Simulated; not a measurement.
# ReW2, PBEsol +U: a self-consistent calculation at fixed positions

Program: an electronic-structure code (development build), plane waves with its own PAW datasets. The cell is a known structure type with other elements put in, at an estimated volume. It was generated, and needn't be a real material.

## Input

Lengths are in Å, energies in eV and positions fractional. Keys for the starting density, mixing and convergence are left out.

```yaml
crystal:
  lattice:
    - [-2.050172, 2.050172, 2.591254]
    - [2.050172, -2.050172, 2.591254]
    - [2.050172, 2.050172, -2.591254]
  atoms:
    - { symbol: Re, position: [0.0, 0.0, 0.0] }
    - { symbol: W, position: [0.75, 0.25, 0.5] }
    - { symbol: W, position: [0.25, 0.75, 0.5] }
kpoints:
  mp_grid: { grid: [6, 6, 6], shift: [0.5, 0.5, 0.5] }
magnetization:
  spin_polarized: false
scf:
  occupations: { method: gaussian, width: 0.0159 }
  lower_state_search: "off"
hamiltonian:
  pseudopotentials: { kind: paw }
  xc: pbesol
  hubbard:
    projectors: all-electron-ortho-atomic
    sites:
      - { species: Re, l: d, u_eff: 1.15 }
      - { species: W, l: d, u_eff: 1.26 }
basis:
  ecutwfc: 420
```

## Result

- Free energy: -31240.7322 eV per cell, -10413.5774 eV per atom (its zero depends on the PAW datasets)
- Energy extrapolated to zero smearing: -31240.7318 eV per cell
- Valence electrons: 43
- k-points at the start of the run: 28
- Spin: not polarised

Electrons near each atom are the smooth valence density's integral over a sphere (radii in Å: Re 1.40, W 1.40). The spheres may overlap, only waves up to 11 Å⁻¹ are summed, and the values aren't ionic charges.

| Atom | Electrons |
|---|---|
| Re 1 | 15.17 |
| W 2 | 13.40 |
| W 3 | 13.40 |

Eigenvalues of the Hubbard occupation matrices (for one spin):

- Re 1 5d: 0.53 0.54 0.66 0.68 0.68
- W 2 5d: 0.48 0.48 0.51 0.54 0.56
- W 3 5d: 0.48 0.48 0.51 0.54 0.56

Long-wave Fourier components of the smooth valence density, as its integral over the cell times exp(-iG·r), in electrons:

| h k l | d, Å | Re | Im |
|---|---|---|---|
| 0 1 0 | 3.216 | 8.92 | 0.00 |
| 0 1 -1 | 3.216 | 8.92 | 0.00 |
| 1 0 0 | 3.216 | 8.92 | 0.00 |
| 1 0 -1 | 3.216 | 8.92 | 0.00 |
| 0 0 1 | 2.899 | -6.16 | 0.00 |
| 1 -1 0 | 2.899 | -6.16 | 0.00 |
| 1 1 -1 | 2.591 | -5.28 | 0.00 |
| 1 -1 1 | 2.050 | 13.0 | 0.00 |
| 1 -1 -1 | 2.050 | 13.0 | 0.00 |
| 0 2 -1 | 1.932 | 11.5 | 0.00 |
| 1 1 0 | 1.932 | 11.5 | 0.00 |
| 1 1 -2 | 1.932 | 11.5 | 0.00 |
| 2 0 -1 | 1.932 | 11.5 | 0.00 |
| 0 1 1 | 1.729 | 3.19 | 0.00 |

This state isn't known to be the ground state.
